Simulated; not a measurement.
# Hg5S20Cd5, PBE: a self-consistent calculation at fixed positions

Program: an electronic-structure code (development build), plane waves with its own PAW datasets. The cell is a slab in vacuum. It was generated, and needn't be a real material.

## Input

Lengths are in Å, energies in eV and positions fractional. Keys for the starting density, mixing and convergence are left out.

```yaml
crystal:
  lattice:
    - [8.426509, 0.0, 0.0]
    - [0.476832, 8.366998, 0.0]
    - [0.0, 0.0, 36.77839336]
  atoms:
    - { symbol: Hg, position: [0.920925, 0.941781, 0.27737522] }
    - { symbol: Hg, position: [0.796778, 0.825511, 0.38649045] }
    - { symbol: Hg, position: [0.670705, 0.660835, 0.49973703] }
    - { symbol: Hg, position: [0.578317, 0.555519, 0.6137132] }
    - { symbol: Hg, position: [0.416961, 0.429057, 0.71808083] }
    - { symbol: S, position: [0.874895, 0.156439, 0.32410398] }
    - { symbol: S, position: [0.760545, 0.037501, 0.4346828] }
    - { symbol: S, position: [0.652754, 0.910024, 0.54478616] }
    - { symbol: S, position: [0.519928, 0.766744, 0.66055706] }
    - { symbol: S, position: [0.410811, 0.640274, 0.76888604] }
    - { symbol: S, position: [0.211633, 0.935501, 0.25808818] }
    - { symbol: S, position: [0.116777, 0.834263, 0.37231404] }
    - { symbol: S, position: [0.985526, 0.67231, 0.4788288] }
    - { symbol: S, position: [0.846435, 0.569026, 0.58660616] }
    - { symbol: S, position: [0.739161, 0.467106, 0.70504218] }
    - { symbol: S, position: [0.906335, 0.646049, 0.29273631] }
    - { symbol: S, position: [0.787182, 0.517438, 0.40386852] }
    - { symbol: S, position: [0.690116, 0.38745, 0.51293683] }
    - { symbol: S, position: [0.514014, 0.234804, 0.62181565] }
    - { symbol: S, position: [0.381513, 0.118632, 0.73441765] }
    - { symbol: S, position: [0.727681, 0.019073, 0.23111396] }
    - { symbol: S, position: [0.580663, 0.859858, 0.34038325] }
    - { symbol: S, position: [0.468536, 0.742869, 0.44992348] }
    - { symbol: S, position: [0.346229, 0.612824, 0.56020392] }
    - { symbol: S, position: [0.197897, 0.521467, 0.67012222] }
    - { symbol: Cd, position: [0.39869, 0.39828, 0.30343569] }
    - { symbol: Cd, position: [0.28988, 0.281809, 0.41257748] }
    - { symbol: Cd, position: [0.150583, 0.163689, 0.5235087] }
    - { symbol: Cd, position: [0.042285, 0.027228, 0.63749815] }
    - { symbol: Cd, position: [0.911968, 0.907189, 0.74330192] }
kpoints:
  mp_grid: { grid: [2, 2, 1], shift: [0.5, 0.0, 0.0] }
magnetization:
  spin_polarized: false
scf:
  occupations: { method: fermi_dirac }
  lower_state_search: "off"
hamiltonian:
  pseudopotentials: { kind: paw }
  xc: pbe
efield:
  axis: 3
  dipole_correction: true
basis:
  ecutwfc: 420
```

## Result

- Free energy: -128337.2259 eV per cell, -4277.9075 eV per atom (its zero depends on the PAW datasets)
- Energy extrapolated to zero smearing: -128335.6375 eV per cell
- Valence electrons: 320
- k-points at the start of the run: 2
- Spin: not polarised

Electrons near each atom are the smooth valence density's integral over a sphere (radii in Å: Hg 1.40, S 1.32, Cd 1.40). The spheres may overlap, only waves up to 11 Å⁻¹ are summed, and the values aren't ionic charges.

| Atom | Electrons |
|---|---|
| Hg 1 | 18.59 |
| Hg 2 | 18.49 |
| Hg 3 | 18.55 |
| Hg 4 | 18.49 |
| Hg 5 | 18.42 |
| S 6 | 4.88 |
| S 7 | 4.88 |
| S 8 | 4.82 |
| S 9 | 4.87 |
| S 10 | 4.87 |
| S 11 | 4.87 |
| S 12 | 4.80 |
| S 13 | 4.79 |
| S 14 | 4.89 |
| S 15 | 4.80 |
| S 16 | 4.86 |
| S 17 | 4.82 |
| S 18 | 4.97 |
| S 19 | 4.80 |
| S 20 | 4.84 |
| S 21 | 4.94 |
| S 22 | 4.89 |
| S 23 | 4.86 |
| S 24 | 4.80 |
| S 25 | 4.83 |
| Cd 26 | 18.47 |
| Cd 27 | 18.47 |
| Cd 28 | 18.47 |
| Cd 29 | 18.47 |
| Cd 30 | 18.48 |

Long-wave Fourier components of the smooth valence density, as its integral over the cell times exp(-iG·r), in electrons:

| h k l | d, Å | Re | Im |
|---|---|---|---|
| 0 0 1 | 36.778 | -182 | 7.41 |
| 0 0 2 | 18.389 | -32.1 | 2.49 |
| 0 0 3 | 12.259 | 58.4 | -8.98 |
| 0 0 4 | 9.195 | 29.9 | -2.23 |
| 1 0 0 | 8.413 | -7.71 | 23.3 |
| 0 1 0 | 8.367 | 2.41 | 23.8 |
| 1 0 1 | 8.201 | 22.7 | -38.6 |
| 1 0 -1 | 8.201 | -4.04 | 4.57 |
| 0 1 1 | 8.159 | 13.9 | -40.5 |
| 0 1 -1 | 8.159 | 9.43 | 15.7 |
| 1 0 2 | 7.650 | -15.2 | 20.5 |
| 1 0 -2 | 7.650 | -1.12 | -4.04 |
| 0 1 2 | 7.616 | -28.5 | 16.1 |
| 0 1 -2 | 7.616 | -14.0 | -17.2 |

This state isn't known to be the ground state.
